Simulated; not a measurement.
# Ca6Ge2O2, r2SCAN: a self-consistent calculation at fixed positions

Program: an electronic-structure code (development build), plane waves with its own PAW datasets. The cell is a slab in vacuum. It was generated, and needn't be a real material.

## Input

Lengths are in Å, energies in eV and positions fractional. Keys for the starting density, mixing and convergence are left out.

```yaml
crystal:
  lattice:
    - [6.661335, 0.0, 0.0]
    - [-3.291134, 5.771036, 0.0]
    - [0.0, 0.0, 21.50943702]
  atoms:
    - { symbol: Ca, position: [0.942152, 0.94297, 0.58090221] }
    - { symbol: Ca, position: [0.678229, 0.380047, 0.44526892] }
    - { symbol: Ca, position: [0.96669, 0.494223, 0.60482462] }
    - { symbol: Ca, position: [0.373942, 0.966267, 0.59998106] }
    - { symbol: Ca, position: [0.624321, 0.867641, 0.45115996] }
    - { symbol: Ca, position: [0.152018, 0.340704, 0.45708963] }
    - { symbol: Ge, position: [0.417014, 0.504965, 0.58334027] }
    - { symbol: Ge, position: [0.116711, 0.852921, 0.44292099] }
    - { symbol: O, position: [0.828135, 0.219554, 0.53199097] }
    - { symbol: O, position: [0.509582, 0.600242, 0.39517538] }
kpoints:
  mp_grid: { grid: [3, 3, 1], shift: [0.5, 0.5, 0.0] }
magnetization:
  spin_polarized: false
scf:
  occupations: { method: fermi_dirac, width: 0.0244 }
  lower_state_search: "off"
hamiltonian:
  pseudopotentials: { kind: paw }
  xc: r2scan
efield:
  axis: 3
  dipole_correction: true
basis:
  ecutwfc: 500
```

## Result

- Free energy: -20675.1659 eV per cell, -2067.5166 eV per atom (its zero depends on the PAW datasets)
- Energy extrapolated to zero smearing: -20675.1609 eV per cell
- Valence electrons: 100
- k-points at the start of the run: 5
- Spin: not polarised

Electrons near each atom are the smooth valence density's integral over a sphere (radii in Å: Ca 1.40, Ge 1.40, O 0.95). The spheres may overlap, only waves up to 11 Å⁻¹ are summed, and the values aren't ionic charges.

| Atom | Electrons |
|---|---|
| Ca 1 | 8.44 |
| Ca 2 | 8.38 |
| Ca 3 | 8.52 |
| Ca 4 | 8.41 |
| Ca 5 | 8.78 |
| Ca 6 | 8.42 |
| Ge 7 | 12.77 |
| Ge 8 | 12.71 |
| O 9 | 5.61 |
| O 10 | 5.61 |

Long-wave Fourier components of the smooth valence density, as its integral over the cell times exp(-iG·r), in electrons:

| h k l | d, Å | Re | Im |
|---|---|---|---|
| 0 0 1 | 21.509 | -88.1 | 7.21 |
| 0 0 2 | 10.755 | 57.1 | -9.18 |
| 0 0 3 | 7.170 | -18.9 | 3.97 |
| 1 0 0 | 5.787 | 0.34 | -4.50 |
| 0 1 0 | 5.771 | -6.29 | 6.62 |
| 1 -1 0 | 5.752 | 4.87 | 2.85 |
| 1 0 1 | 5.588 | 1.48 | 5.43 |
| 1 0 -1 | 5.588 | -3.94 | 1.04 |
| 0 1 1 | 5.574 | 7.12 | -5.90 |
| 0 1 -1 | 5.574 | 1.90 | -3.73 |
| 1 -1 1 | 5.557 | -5.57 | -5.97 |
| 1 -1 -1 | 5.557 | -3.00 | 0.12 |
| 0 0 4 | 5.377 | -14.1 | 6.49 |
| 1 0 2 | 5.096 | -0.43 | -2.77 |

This state isn't known to be the ground state.
